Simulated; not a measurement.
# La2Ru4, PBE: a self-consistent calculation at fixed positions

Program: an electronic-structure code (development build), plane waves with its own PAW datasets. The cell is a known structure type with other elements put in, at an estimated volume. It was generated, and needn't be a real material.

## Input

Lengths are in Å, energies in eV and positions fractional. Keys for the starting density, mixing and convergence are left out.

```yaml
crystal:
  lattice:
    - [0.0, 3.789879, 3.789879]
    - [3.789879, 0.0, 3.789879]
    - [3.789879, 3.789879, 0.0]
  atoms:
    - { symbol: La, position: [0.0, 0.0, 0.0] }
    - { symbol: La, position: [0.25, 0.25, 0.25] }
    - { symbol: Ru, position: [0.625, 0.625, 0.625] }
    - { symbol: Ru, position: [0.125, 0.625, 0.625] }
    - { symbol: Ru, position: [0.625, 0.625, 0.125] }
    - { symbol: Ru, position: [0.625, 0.125, 0.625] }
kpoints:
  mp_grid: { grid: [4, 4, 4], shift: [0.0, 0.0, 0.0] }
magnetization:
  spin_polarized: false
scf:
  occupations: { method: gaussian, width: 0.1906 }
  lower_state_search: "off"
hamiltonian:
  pseudopotentials: { kind: paw }
  xc: pbe
basis:
  ecutwfc: 420
```

## Result

- Free energy: -36015.3114 eV per cell, -6002.5519 eV per atom (its zero depends on the PAW datasets)
- Energy extrapolated to zero smearing: -36015.2291 eV per cell
- Valence electrons: 86
- k-points at the start of the run: 8
- Spin: not polarised

Electrons near each atom are the smooth valence density's integral over a sphere (radii in Å: La 1.40, Ru 1.40). The spheres may overlap, only waves up to 11 Å⁻¹ are summed, and the values aren't ionic charges.

| Atom | Electrons |
|---|---|
| La 1 | 8.46 |
| La 2 | 8.46 |
| Ru 3 | 15.29 |
| Ru 4 | 15.29 |
| Ru 5 | 15.29 |
| Ru 6 | 15.29 |

Long-wave Fourier components of the smooth valence density, as its integral over the cell times exp(-iG·r), in electrons:

| h k l | d, Å | Re | Im |
|---|---|---|---|
| 0 1 0 | 4.376 | -11.0 | 11.0 |
| 1 0 0 | 4.376 | -11.0 | 11.0 |
| 1 1 1 | 4.376 | -11.0 | -11.0 |
| 0 0 1 | 4.376 | -11.0 | 11.0 |
| 0 1 -1 | 2.680 | 6.30 | 0.00 |
| 1 0 -1 | 2.680 | 6.30 | 0.00 |
| 1 1 2 | 2.680 | 6.30 | 0.00 |
| 1 2 1 | 2.680 | 6.30 | 0.00 |
| 1 -1 0 | 2.680 | 6.30 | 0.00 |
| 2 1 1 | 2.680 | 6.30 | 0.00 |
| 0 1 2 | 2.285 | 12.2 | 12.2 |
| 0 2 1 | 2.285 | 12.2 | 12.2 |
| 1 0 2 | 2.285 | 12.2 | 12.2 |
| 1 2 2 | 2.285 | 12.2 | -12.2 |

This state isn't known to be the ground state.
